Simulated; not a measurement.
# BrW2O4Yb, PBE: a self-consistent calculation at fixed positions

Program: an electronic-structure code (development build), plane waves with its own PAW datasets. The cell is a known structure type with other elements put in, then strained and with its atoms displaced. It was generated, and needn't be a real material.

## Input

Lengths are in Å, energies in eV and positions fractional. Keys for the starting density, mixing and convergence are left out.

```yaml
crystal:
  lattice:
    - [3.6372, 0.01827, -0.025332]
    - [0.01827, 3.517279, 0.033158]
    - [-0.060089, 0.078655, 8.535316]
  atoms:
    - { symbol: Br, position: [0.976116, 0.027814, 0.497187] }
    - { symbol: W, position: [0.545479, 0.502035, 0.737633] }
    - { symbol: W, position: [0.509199, 0.500587, 0.27831] }
    - { symbol: O, position: [0.523188, 0.976259, 0.859142] }
    - { symbol: O, position: [0.010175, 0.491464, 0.84042] }
    - { symbol: O, position: [0.485791, 0.992187, 0.156928] }
    - { symbol: O, position: [0.020647, 0.499817, 0.152462] }
    - { symbol: Yb, position: [0.011503, 0.9882, 0.004325] }
kpoints:
  mp_grid: { grid: [5, 5, 2], shift: [0.0, 0.0, 0.5] }
magnetization:
  spin_polarized: false
scf:
  occupations: { method: cold, width: 0.1125 }
  lower_state_search: "off"
hamiltonian:
  pseudopotentials: { kind: paw }
  xc: pbe
basis:
  ecutwfc: 420
```

## Result

- Free energy: -39616.6916 eV per cell, -4952.0865 eV per atom (its zero depends on the PAW datasets)
- Energy extrapolated to zero smearing: -39616.6984 eV per cell
- Valence electrons: 83
- k-points at the start of the run: 25
- Spin: not polarised

Electrons near each atom are the smooth valence density's integral over a sphere (radii in Å: Br 1.40, W 1.40, O 0.95, Yb 1.40). The spheres may overlap, only waves up to 11 Å⁻¹ are summed, and the values aren't ionic charges.

| Atom | Electrons |
|---|---|
| Br 1 | 6.03 |
| W 2 | 12.64 |
| W 3 | 12.41 |
| O 4 | 5.82 |
| O 5 | 5.84 |
| O 6 | 5.81 |
| O 7 | 5.79 |
| Yb 8 | 22.64 |

Long-wave Fourier components of the smooth valence density, as its integral over the cell times exp(-iG·r), in electrons:

| h k l | d, Å | Re | Im |
|---|---|---|---|
| 0 0 1 | 8.534 | 26.4 | -0.78 |
| 0 0 2 | 4.267 | -1.87 | 1.09 |
| 1 0 0 | 3.637 | 4.82 | 1.55 |
| 0 1 0 | 3.517 | 4.40 | 1.55 |
| 1 0 -1 | 3.363 | 18.9 | -2.46 |
| 1 0 1 | 3.329 | 12.9 | -2.23 |
| 0 1 1 | 3.273 | 16.2 | 1.17 |
| 0 1 -1 | 3.230 | 16.5 | 3.28 |
| 0 0 3 | 2.845 | 1.56 | -1.46 |
| 1 0 -2 | 2.787 | 31.0 | -0.23 |
| 1 0 2 | 2.749 | 28.3 | -5.05 |
| 0 1 2 | 2.739 | 30.9 | -1.09 |
| 0 1 -2 | 2.689 | 30.6 | 2.17 |
| 1 1 0 | 2.541 | 12.6 | -2.23 |

This state isn't known to be the ground state.
